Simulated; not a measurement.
# Ga4Pr2, r2SCAN: a self-consistent calculation at fixed positions

Program: an electronic-structure code (development build), plane waves with its own PAW datasets. The cell matches entry 1539626 of the Crystallography Open Database, at 1.028 times its volume per atom.

## Input

Lengths are in Å, energies in eV and positions fractional. Keys for the starting density, mixing and convergence are left out.

```yaml
crystal:
  lattice:
    - [4.33149443, 0.0, 0.0]
    - [-2.16574721, 3.75118317, 0.0]
    - [0.0, 0.0, 8.66500726]
  atoms:
    - { symbol: Ga, position: [0.3333, 0.6667, 0.25], spin: 0.0 }
    - { symbol: Ga, position: [0.3333, 0.6667, 0.75], spin: 0.0 }
    - { symbol: Ga, position: [0.6666, 0.3333, 0.25], spin: 0.0 }
    - { symbol: Ga, position: [0.6666, 0.3333, 0.75], spin: 0.0 }
    - { symbol: Pr, position: [0.0, 0.0, 0.0], spin: 2.0 }
    - { symbol: Pr, position: [0.0, 0.0, 0.5], spin: -2.0 }
kpoints:
  mp_grid: { grid: [5, 5, 2], shift: [0.0, 0.0, 0.0] }
magnetization:
  spin_polarized: true
scf:
  occupations: { method: fermi_dirac, width: 0.053 }
hamiltonian:
  pseudopotentials: { kind: paw }
  xc: r2scan
basis:
  ecutwfc: 500
```

## Result

- Free energy: -29062.9892 eV per cell, -4843.8315 eV per atom (its zero depends on the PAW datasets)
- Energy extrapolated to zero smearing: -29062.9677 eV per cell
- Valence electrons: 78
- k-points at the start of the run: 26 (the crystal's symmetry wasn't imposed)
- Spin: collinear
- Total spin moment of the cell: about 0.0 μB

Electrons near each atom are the smooth valence density's integral over a sphere (radii in Å: Ga 1.40, Pr 1.40). The spheres may overlap, only waves up to 11 Å⁻¹ are summed, and the values aren't ionic charges. The spin moments are the program's own, from other spheres that don't overlap.

| Atom | Electrons | Spin moment, μB |
|---|---|---|
| Ga 1 | 12.24 | 0.00 |
| Ga 2 | 12.24 | 0.00 |
| Ga 3 | 12.24 | 0.00 |
| Ga 4 | 12.24 | 0.00 |
| Pr 5 | 10.31 | 2.20 |
| Pr 6 | 10.31 | -2.20 |

Long-wave Fourier components of the smooth valence density, as its integral over the cell times exp(-iG·r), in electrons:

| h k l | d, Å | Re | Im |
|---|---|---|---|
| 0 0 2 | 4.332 | -26.2 | 0.00 |
| 1 0 0 | 3.751 | -5.87 | -0.01 |
| 1 -1 0 | 3.751 | -5.87 | -0.01 |
| 0 1 0 | 3.751 | -5.86 | 0.00 |
| 1 0 2 | 2.836 | 27.9 | 0.01 |
| 1 0 -2 | 2.836 | 27.9 | 0.01 |
| 1 -1 2 | 2.836 | 27.9 | 0.01 |
| 1 -1 -2 | 2.836 | 27.9 | 0.01 |
| 0 1 2 | 2.836 | 27.9 | 0.00 |
| 0 1 -2 | 2.836 | 27.9 | 0.00 |
| 0 0 4 | 2.166 | 35.3 | 0.00 |
| 2 -1 0 | 2.166 | 35.4 | 0.02 |
| 1 1 0 | 2.166 | 35.4 | 0.01 |
| 1 -2 0 | 2.166 | 35.4 | 0.01 |

This state isn't known to be the ground state. An open f shell has many self-consistent states, and a run often ends in a higher one.
